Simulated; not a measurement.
# Lu2Tl6, r2SCAN: a self-consistent calculation at fixed positions

Program: an electronic-structure code (development build), plane waves with its own PAW datasets. The cell is a slab in vacuum. It was generated, and needn't be a real material.

## Input

Lengths are in Å, energies in eV and positions fractional. Keys for the starting density, mixing and convergence are left out.

```yaml
crystal:
  lattice:
    - [4.584755, 0.0, 0.0]
    - [-0.030878, 4.606154, 0.0]
    - [0.0, 0.0, 23.99678839]
  atoms:
    - { symbol: Lu, position: [0.955395, 0.010266, 0.45191059] }
    - { symbol: Lu, position: [0.956662, 0.00456, 0.64472789] }
    - { symbol: Tl, position: [0.986449, 0.491886, 0.35421407] }
    - { symbol: Tl, position: [0.96776, 0.495286, 0.54936439] }
    - { symbol: Tl, position: [0.479429, 0.997052, 0.35684139] }
    - { symbol: Tl, position: [0.453149, 0.005103, 0.54502286] }
    - { symbol: Tl, position: [0.469446, 0.494676, 0.4558458] }
    - { symbol: Tl, position: [0.440355, 0.495153, 0.64578593] }
kpoints:
  mp_grid: { grid: [4, 4, 1], shift: [0.5, 0.5, 0.0] }
magnetization:
  spin_polarized: false
scf:
  occupations: { method: fermi_dirac, width: 0.039 }
  lower_state_search: "off"
hamiltonian:
  pseudopotentials: { kind: paw }
  xc: r2scan
efield:
  axis: 3
  dipole_correction: true
  amplitude: -0.264
basis:
  ecutwfc: 500
```

## Result

- Free energy: -98237.9722 eV per cell, -12279.7465 eV per atom (its zero depends on the PAW datasets)
- Energy extrapolated to zero smearing: -98237.9417 eV per cell
- Valence electrons: 128
- k-points at the start of the run: 8
- Spin: not polarised

Electrons near each atom are the smooth valence density's integral over a sphere (radii in Å: Lu 1.40, Tl 1.40). The spheres may overlap, only waves up to 11 Å⁻¹ are summed, and the values aren't ionic charges.

| Atom | Electrons |
|---|---|
| Lu 1 | 22.80 |
| Lu 2 | 22.69 |
| Tl 3 | 11.28 |
| Tl 4 | 11.41 |
| Tl 5 | 11.29 |
| Tl 6 | 11.41 |
| Tl 7 | 11.42 |
| Tl 8 | 11.36 |

Long-wave Fourier components of the smooth valence density, as its integral over the cell times exp(-iG·r), in electrons:

| h k l | d, Å | Re | Im |
|---|---|---|---|
| 0 0 1 | 23.997 | -99.5 | 6.17 |
| 0 0 2 | 11.998 | 35.9 | -5.03 |
| 0 0 3 | 7.999 | 16.5 | -4.43 |
| 0 0 4 | 5.999 | -27.4 | 16.2 |
| 0 0 5 | 4.799 | 3.48 | -22.2 |
| 0 1 0 | 4.606 | 21.8 | -3.46 |
| 1 0 0 | 4.585 | 21.4 | 4.56 |
| 0 1 1 | 4.524 | -17.2 | 7.68 |
| 0 1 -1 | 4.524 | -17.5 | -1.92 |
| 1 0 1 | 4.503 | -17.0 | 1.41 |
| 1 0 -1 | 4.503 | -16.1 | -9.07 |
| 0 1 2 | 4.300 | 6.95 | -4.98 |
| 0 1 -2 | 4.300 | 6.87 | 1.92 |
| 1 0 2 | 4.283 | 5.18 | -2.73 |

This state isn't known to be the ground state.
